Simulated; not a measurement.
# TbSiPd3, r2SCAN: a self-consistent calculation at fixed positions

Program: an electronic-structure code (development build), plane waves with its own PAW datasets. The cell is a known structure type with other elements put in, at an estimated volume. It was generated, and needn't be a real material.

## Input

Lengths are in Å, energies in eV and positions fractional. Keys for the starting density, mixing and convergence are left out.

```yaml
crystal:
  lattice:
    - [4.343865, 0.0, 0.0]
    - [0.0, 4.343865, 0.0]
    - [0.0, 0.0, 4.343865]
  atoms:
    - { symbol: Tb, position: [0.0, 0.0, 0.0] }
    - { symbol: Si, position: [0.5, 0.5, 0.5] }
    - { symbol: Pd, position: [0.0, 0.5, 0.5] }
    - { symbol: Pd, position: [0.5, 0.0, 0.5] }
    - { symbol: Pd, position: [0.5, 0.5, 0.0] }
kpoints:
  mp_grid: { grid: [4, 4, 4], shift: [0.0, 0.0, 0.0] }
magnetization:
  spin_polarized: false
scf:
  occupations: { method: cold, width: 0.1083 }
hamiltonian:
  pseudopotentials: { kind: paw }
  xc: r2scan
basis:
  ecutwfc: 500
```

## Result

- Free energy: -31549.7312 eV per cell, -6309.9462 eV per atom (its zero depends on the PAW datasets)
- Energy extrapolated to zero smearing: -31549.7254 eV per cell
- Valence electrons: 77
- k-points at the start of the run: 36 (the crystal's symmetry wasn't imposed)
- Spin: not polarised

Electrons near each atom are the smooth valence density's integral over a sphere (radii in Å: Tb 1.40, Si 1.40, Pd 1.40). The spheres may overlap, only waves up to 11 Å⁻¹ are summed, and the values aren't ionic charges.

| Atom | Electrons |
|---|---|
| Tb 1 | 16.74 |
| Si 2 | 5.30 |
| Pd 3 | 17.74 |
| Pd 4 | 17.74 |
| Pd 5 | 17.74 |

Long-wave Fourier components of the smooth valence density, as its integral over the cell times exp(-iG·r), in electrons:

| h k l | d, Å | Re | Im |
|---|---|---|---|
| 0 0 1 | 4.344 | -2.24 | 0.00 |
| 0 1 0 | 4.344 | -2.24 | 0.00 |
| 1 0 0 | 4.344 | -2.24 | 0.00 |
| 0 1 1 | 3.072 | 1.01 | 0.00 |
| 0 1 -1 | 3.072 | 1.01 | 0.00 |
| 1 0 1 | 3.072 | 1.01 | 0.00 |
| 1 0 -1 | 3.072 | 1.01 | 0.00 |
| 1 1 0 | 3.072 | 1.01 | 0.00 |
| 1 -1 0 | 3.072 | 1.01 | 0.00 |
| 1 1 1 | 2.508 | 39.0 | 0.00 |
| 1 1 -1 | 2.508 | 39.0 | 0.00 |
| 1 -1 1 | 2.508 | 39.0 | 0.00 |
| 1 -1 -1 | 2.508 | 39.0 | 0.00 |
| 0 0 2 | 2.172 | 33.6 | 0.00 |

This state isn't known to be the ground state.
